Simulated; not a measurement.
# Sn4Ga2Nb10, a composed functional: a self-consistent calculation at fixed positions

Program: an electronic-structure code (development build), plane waves with its own PAW datasets. The cell is strained, with displaced atoms. It was generated, and needn't be a real material.

## Input

Lengths are in Å, energies in eV and positions fractional. Keys for the starting density, mixing and convergence are left out.

```yaml
crystal:
  lattice:
    - [0.036474, 0.017052, 5.315848]
    - [5.211825, -5.442867, 2.677781]
    - [5.159838, 5.427354, -2.603198]
  atoms:
    - { symbol: Sn, position: [0.672334, 0.500011, 0.838481] }
    - { symbol: Sn, position: [0.173778, 0.157604, 0.505512] }
    - { symbol: Sn, position: [0.335229, 0.50288, 0.165898] }
    - { symbol: Sn, position: [0.829958, 0.839429, 0.504514] }
    - { symbol: Ga, position: [0.246229, 0.001439, 0.998062] }
    - { symbol: Ga, position: [0.743799, 0.99154, 0.99888] }
    - { symbol: Nb, position: [0.750259, 0.502495, 0.501887] }
    - { symbol: Nb, position: [0.251715, 0.498791, 0.504119] }
    - { symbol: Nb, position: [0.223817, 0.848578, 0.293543] }
    - { symbol: Nb, position: [0.07318, 0.709631, 0.853285] }
    - { symbol: Nb, position: [0.77647, 0.146293, 0.70782] }
    - { symbol: Nb, position: [0.927535, 0.288245, 0.140695] }
    - { symbol: Nb, position: [0.280156, 0.292458, 0.848994] }
    - { symbol: Nb, position: [0.436464, 0.847052, 0.700036] }
    - { symbol: Nb, position: [0.72212, 0.70887, 0.150521] }
    - { symbol: Nb, position: [0.568865, 0.141949, 0.290797] }
kpoints:
  mp_grid: { grid: [4, 3, 3], shift: [0.0, 0.5, 0.0] }
magnetization:
  spin_polarized: false
scf:
  occupations: { method: fermi_dirac, width: 0.0367 }
  lower_state_search: "off"
hamiltonian:
  pseudopotentials: { kind: paw }
  xc: { exchange: r2scan, correlation: pbe }
basis:
  ecutwfc: 500
```

## Result

- Free energy: -77367.2796 eV per cell, -4835.4550 eV per atom (its zero depends on the PAW datasets)
- Energy extrapolated to zero smearing: -77367.2566 eV per cell
- Valence electrons: 212
- k-points at the start of the run: 19
- Spin: not polarised

Electrons near each atom are the smooth valence density's integral over a sphere (radii in Å: Sn 1.40, Ga 1.40, Nb 1.40). The spheres may overlap, only waves up to 11 Å⁻¹ are summed, and the values aren't ionic charges.

| Atom | Electrons |
|---|---|
| Sn 1 | 12.62 |
| Sn 2 | 12.61 |
| Sn 3 | 12.60 |
| Sn 4 | 12.64 |
| Ga 5 | 12.46 |
| Ga 6 | 12.47 |
| Nb 7 | 11.38 |
| Nb 8 | 11.37 |
| Nb 9 | 11.24 |
| Nb 10 | 11.21 |
| Nb 11 | 11.24 |
| Nb 12 | 11.17 |
| Nb 13 | 11.23 |
| Nb 14 | 11.24 |
| Nb 15 | 11.23 |
| Nb 16 | 11.19 |

Long-wave Fourier components of the smooth valence density, as its integral over the cell times exp(-iG·r), in electrons:

| h k l | d, Å | Re | Im |
|---|---|---|---|
| 0 1 0 | 7.520 | 5.45 | 1.68 |
| 0 0 1 | 7.498 | 4.06 | 1.42 |
| 0 1 -1 | 5.444 | 5.34 | -0.35 |
| 0 1 1 | 5.185 | 7.18 | -0.82 |
| 1 0 0 | 4.789 | -1.36 | 0.42 |
| 1 1 -1 | 4.764 | 0.28 | 0.54 |
| 1 1 0 | 4.758 | -1.34 | 0.03 |
| 1 0 -1 | 4.704 | 1.77 | -0.07 |
| 0 2 0 | 3.760 | 9.31 | -0.32 |
| 0 0 2 | 3.749 | 9.53 | -2.09 |
| 1 0 1 | 3.590 | -7.36 | 1.47 |
| 1 2 -1 | 3.574 | 5.85 | -0.56 |
| 1 -1 0 | 3.571 | 8.81 | 0.44 |
| 1 1 -2 | 3.547 | -7.74 | -1.99 |

This state isn't known to be the ground state.
